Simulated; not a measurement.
# O6Dy, a composed functional: a self-consistent calculation at fixed positions

Program: an electronic-structure code (development build), plane waves with its own PAW datasets. The system is an isolated atom, molecule or cluster in a periodic box.

## Input

Lengths are in Å, energies in eV and positions fractional. Keys for the starting density, mixing and convergence are left out.

```yaml
crystal:
  lattice:
    - [11.641989, 0.0, 0.0]
    - [0.0, 11.641989, 0.0]
    - [0.0, 0.0, 11.641989]
  atoms:
    - { symbol: O, position: [0.324259459, 0.5, 0.5] }
    - { symbol: O, position: [0.5, 0.324259459, 0.5] }
    - { symbol: O, position: [0.675740541, 0.5, 0.5] }
    - { symbol: O, position: [0.5, 0.675740541, 0.5] }
    - { symbol: O, position: [0.5, 0.5, 0.324259459] }
    - { symbol: O, position: [0.5, 0.5, 0.675740541] }
    - { symbol: Dy, position: [0.5, 0.5, 0.5], spin: 5 }
kpoints:
  mp_grid: { grid: [1, 1, 1], shift: [0.0, 0.0, 0.0] }
magnetization:
  spin_polarized: true
scf:
  occupations: { method: gaussian, width: 0.0797 }
hamiltonian:
  pseudopotentials: { kind: paw }
  xc:
    exchange: { pbe: { weight: 1.0, kappa: 0.573, mu: 0.2363 } }
    correlation: lda
basis:
  ecutwfc: 420
```

## Result

- Free energy: -14124.2571 eV per cell, -2017.7510 eV per atom (its zero depends on the PAW datasets)
- Energy extrapolated to zero smearing: -14124.2264 eV per cell
- Valence electrons: 56
- k-points at the start of the run: 1
- Spin: collinear
- Total spin moment of the cell: about 14.0 μB

Electrons near each atom are the smooth valence density's integral over a sphere (radii in Å: O 0.95, Dy 1.40). The spheres may overlap, only waves up to 11 Å⁻¹ are summed, and the values aren't ionic charges. The spin moments are the program's own, from other spheres that don't overlap.

| Atom | Electrons | Spin moment, μB |
|---|---|---|
| O 1 | 5.28 | 1.27 |
| O 2 | 5.28 | 1.27 |
| O 3 | 5.28 | 1.27 |
| O 4 | 5.28 | 1.27 |
| O 5 | 5.28 | 1.27 |
| O 6 | 5.28 | 1.27 |
| Dy 7 | 18.67 | 5.25 |

Long-wave Fourier components of the smooth valence density, as its integral over the cell times exp(-iG·r), in electrons:

| h k l | d, Å | Re | Im |
|---|---|---|---|
| 0 0 1 | 11.642 | -47.8 | 0.00 |
| 0 1 0 | 11.642 | -47.8 | 0.00 |
| 1 0 0 | 11.642 | -47.8 | 0.00 |
| 0 1 1 | 8.232 | 40.1 | 0.00 |
| 0 1 -1 | 8.232 | 40.1 | 0.00 |
| 1 0 1 | 8.232 | 40.1 | 0.00 |
| 1 0 -1 | 8.232 | 40.1 | 0.00 |
| 1 1 0 | 8.232 | 40.1 | 0.00 |
| 1 -1 0 | 8.232 | 40.1 | 0.00 |
| 1 1 1 | 6.721 | -32.7 | 0.00 |
| 1 1 -1 | 6.721 | -32.7 | 0.00 |
| 1 -1 1 | 6.721 | -32.7 | 0.00 |
| 1 -1 -1 | 6.721 | -32.7 | 0.00 |
| 0 0 2 | 5.821 | 32.4 | 0.00 |

This state isn't known to be the ground state.
